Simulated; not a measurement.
# Er3In3Ge3, r2SCAN: a self-consistent calculation at fixed positions

Program: an electronic-structure code (development build), plane waves with its own PAW datasets. The cell is a known structure type with other elements put in, then strained and with its atoms displaced. It was generated, and needn't be a real material.

## Input

Lengths are in Å, energies in eV and positions fractional. Keys for the starting density, mixing and convergence are left out.

```yaml
crystal:
  lattice:
    - [7.374868, 0.079576, -0.107034]
    - [-3.618519, 6.505553, -0.047054]
    - [-0.05506, -0.059738, 3.833788]
  atoms:
    - { symbol: Er, position: [0.569486, 0.957529, 0.475927] }
    - { symbol: Er, position: [0.355815, 0.344826, 0.524164] }
    - { symbol: Er, position: [0.018275, 0.628314, 0.468254] }
    - { symbol: In, position: [0.269836, 0.994131, 0.025904] }
    - { symbol: In, position: [0.706042, 0.744407, 0.986828] }
    - { symbol: In, position: [0.992863, 0.237847, 0.026022] }
    - { symbol: Ge, position: [0.323895, 0.696043, 0.035582] }
    - { symbol: Ge, position: [0.676961, 0.350284, 0.999566] }
    - { symbol: Ge, position: [0.000771, 0.018162, 0.459586] }
kpoints:
  mp_grid: { grid: [3, 3, 5], shift: [0.5, 0.0, 0.5] }
magnetization:
  spin_polarized: false
scf:
  occupations: { method: fermi_dirac }
  lower_state_search: standard
hamiltonian:
  pseudopotentials: { kind: paw }
  xc: r2scan
basis:
  ecutwfc: 500
```

## Result

- Free energy: -66035.9277 eV per cell, -7337.3253 eV per atom (its zero depends on the PAW datasets)
- Energy extrapolated to zero smearing: -66035.3957 eV per cell
- Valence electrons: 147
- k-points at the start of the run: 23
- Spin: not polarised

Electrons near each atom are the smooth valence density's integral over a sphere (radii in Å: Er 1.40, In 1.40, Ge 1.40). The spheres may overlap, only waves up to 11 Å⁻¹ are summed, and the values aren't ionic charges.

| Atom | Electrons |
|---|---|
| Er 1 | 20.25 |
| Er 2 | 20.17 |
| Er 3 | 20.11 |
| In 4 | 11.81 |
| In 5 | 11.63 |
| In 6 | 11.75 |
| Ge 7 | 13.42 |
| Ge 8 | 13.00 |
| Ge 9 | 13.40 |

Long-wave Fourier components of the smooth valence density, as its integral over the cell times exp(-iG·r), in electrons:

| h k l | d, Å | Re | Im |
|---|---|---|---|
| 0 1 0 | 6.542 | 7.04 | 3.87 |
| 1 0 0 | 6.480 | -2.30 | -9.35 |
| 1 -1 0 | 6.366 | -3.17 | 0.91 |
| 0 0 1 | 3.831 | -11.2 | -10.7 |
| 1 1 0 | 3.788 | -7.22 | 6.46 |
| 1 -2 0 | 3.720 | 6.21 | 36.3 |
| 2 -1 0 | 3.686 | 1.15 | -12.7 |
| 1 0 -1 | 3.357 | -4.24 | 13.2 |
| 0 1 -1 | 3.351 | -11.2 | 5.14 |
| 1 -1 -1 | 3.297 | -8.15 | -6.39 |
| 0 2 0 | 3.271 | -2.51 | 6.55 |
| 1 -1 1 | 3.269 | -5.08 | 6.26 |
| 0 1 1 | 3.263 | -1.81 | -4.30 |
| 1 0 1 | 3.241 | -7.31 | 2.51 |

This state isn't known to be the ground state.
